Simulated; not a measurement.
# O6AuGd3, PBE: a self-consistent calculation at fixed positions

Program: an electronic-structure code (development build), plane waves with its own PAW datasets. The cell is strained, with displaced atoms. It was generated, and needn't be a real material.

## Input

Lengths are in Å, energies in eV and positions fractional. Keys for the starting density, mixing and convergence are left out.

```yaml
crystal:
  lattice:
    - [3.717745, 0.003148, -0.007315]
    - [-0.100842, 5.669633, -0.010485]
    - [-1.609053, -0.107836, 6.927532]
  atoms:
    - { symbol: O, position: [0.109268, 0.791866, 0.782978] }
    - { symbol: O, position: [0.855952, 0.228386, 0.206581] }
    - { symbol: Au, position: [0.017329, 0.984843, 0.011654] }
    - { symbol: Gd, position: [0.966092, 0.00332, 0.50361] }
    - { symbol: O, position: [0.136754, 0.292432, 0.887158] }
    - { symbol: O, position: [0.799048, 0.657791, 0.102969] }
    - { symbol: Gd, position: [0.388132, 0.427161, 0.222282] }
    - { symbol: Gd, position: [0.590889, 0.542272, 0.763826] }
    - { symbol: O, position: [0.507095, 0.757466, 0.475123] }
    - { symbol: O, position: [0.502569, 0.246383, 0.525781] }
kpoints:
  mp_grid: { grid: [5, 3, 3], shift: [0.0, 0.5, 0.0] }
magnetization:
  spin_polarized: false
scf:
  occupations: { method: fermi_dirac }
  lower_state_search: "off"
hamiltonian:
  pseudopotentials: { kind: paw }
  xc: pbe
basis:
  ecutwfc: 420
```

## Result

- Free energy: -44538.8695 eV per cell, -4453.8869 eV per atom (its zero depends on the PAW datasets)
- Energy extrapolated to zero smearing: -44537.7601 eV per cell
- Valence electrons: 109
- k-points at the start of the run: 23
- Spin: not polarised

Electrons near each atom are the smooth valence density's integral over a sphere (radii in Å: O 0.95, Au 1.40, Gd 1.40). The spheres may overlap, only waves up to 11 Å⁻¹ are summed, and the values aren't ionic charges.

| Atom | Electrons |
|---|---|
| O 1 | 5.67 |
| O 2 | 5.69 |
| Au 3 | 17.94 |
| Gd 4 | 15.93 |
| O 5 | 5.60 |
| O 6 | 5.58 |
| Gd 7 | 16.00 |
| Gd 8 | 15.86 |
| O 9 | 5.63 |
| O 10 | 5.66 |

Long-wave Fourier components of the smooth valence density, as its integral over the cell times exp(-iG·r), in electrons:

| h k l | d, Å | Re | Im |
|---|---|---|---|
| 0 0 1 | 6.924 | 5.64 | -0.33 |
| 0 1 0 | 5.669 | 1.37 | -2.30 |
| 0 1 -1 | 4.424 | 6.33 | 0.58 |
| 0 1 1 | 4.350 | -16.9 | -0.07 |
| 1 0 0 | 3.619 | 7.13 | 1.87 |
| 1 0 -1 | 3.558 | 16.2 | -3.95 |
| 0 0 2 | 3.462 | 4.77 | -4.91 |
| 1 -1 0 | 3.079 | 42.8 | -1.18 |
| 1 -1 -1 | 3.029 | -2.74 | -5.03 |
| 1 1 0 | 3.022 | 32.0 | 0.87 |
| 1 1 -1 | 2.999 | -13.3 | -5.85 |
| 0 1 -2 | 2.978 | 39.3 | 2.06 |
| 1 0 1 | 2.943 | 11.1 | -2.93 |
| 0 1 2 | 2.932 | 37.1 | 3.32 |

This state isn't known to be the ground state.
